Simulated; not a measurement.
# H4Al4Sr2, a composed functional: a self-consistent calculation at fixed positions

Program: an electronic-structure code (development build), plane waves with its own PAW datasets. The cell is a slab in vacuum. It was generated, and needn't be a real material.

## Input

Lengths are in Å, energies in eV and positions fractional. Keys for the starting density, mixing and convergence are left out.

```yaml
crystal:
  lattice:
    - [4.4594, 0.0, 0.0]
    - [0.265886, -4.523338, 0.0]
    - [0.0, 0.0, 19.753942]
  atoms:
    - { symbol: H, position: [0.590027, 0.10877, 0.097368] }
    - { symbol: H, position: [0.094928, 0.116463, 0.295357] }
    - { symbol: H, position: [0.089281, 0.927765, 0.167311] }
    - { symbol: H, position: [0.60586, 0.937495, 0.363077] }
    - { symbol: Al, position: [0.590381, 0.462645, 0.098124] }
    - { symbol: Al, position: [0.112593, 0.473858, 0.299216] }
    - { symbol: Al, position: [0.097517, 0.541954, 0.164207] }
    - { symbol: Al, position: [0.61025, 0.564396, 0.362583] }
    - { symbol: Sr, position: [0.092294, 0.986618, 0.031019] }
    - { symbol: Sr, position: [0.603629, 0.01087, 0.231182] }
kpoints:
  mp_grid: { grid: [4, 4, 1], shift: [0.5, 0.0, 0.0] }
magnetization:
  spin_polarized: false
scf:
  occupations: { method: fermi_dirac, width: 0.0377 }
  lower_state_search: "off"
hamiltonian:
  pseudopotentials: { kind: paw }
  xc: { exchange: slater, correlation: pbe }
basis:
  ecutwfc: 420
```

## Result

- Free energy: -8860.8194 eV per cell, -886.0819 eV per atom (its zero depends on the PAW datasets)
- Energy extrapolated to zero smearing: -8860.8168 eV per cell
- Valence electrons: 36
- k-points at the start of the run: 8
- Spin: not polarised

Electrons near each atom are the smooth valence density's integral over a sphere (radii in Å: H 0.66, Al 1.40, Sr 1.40). The spheres may overlap, only waves up to 11 Å⁻¹ are summed, and the values aren't ionic charges.

| Atom | Electrons |
|---|---|
| H 1 | 0.64 |
| H 2 | 0.63 |
| H 3 | 0.60 |
| H 4 | 0.60 |
| Al 5 | 2.20 |
| Al 6 | 2.22 |
| Al 7 | 2.16 |
| Al 8 | 1.98 |
| Sr 9 | 7.98 |
| Sr 10 | 8.06 |

Long-wave Fourier components of the smooth valence density, as its integral over the cell times exp(-iG·r), in electrons:

| h k l | d, Å | Re | Im |
|---|---|---|---|
| 0 0 1 | 19.754 | 12.2 | -23.9 |
| 0 0 2 | 9.877 | -4.54 | -6.61 |
| 0 0 3 | 6.585 | 5.16 | 0.28 |
| 0 0 4 | 4.939 | 6.53 | -4.64 |
| 0 1 0 | 4.523 | 10.4 | 0.03 |
| 1 0 0 | 4.452 | 0.22 | 0.37 |
| 0 1 1 | 4.409 | 6.15 | -5.95 |
| 0 1 -1 | 4.409 | 6.78 | 5.64 |
| 1 0 1 | 4.343 | 6.97 | 0.15 |
| 1 0 -1 | 4.343 | 1.90 | -6.11 |
| 0 1 2 | 4.113 | -0.23 | -2.70 |
| 0 1 -2 | 4.113 | 0.60 | 4.29 |
| 1 0 2 | 4.059 | 6.18 | -6.27 |
| 1 0 -2 | 4.059 | 7.91 | -3.78 |

This state isn't known to be the ground state.
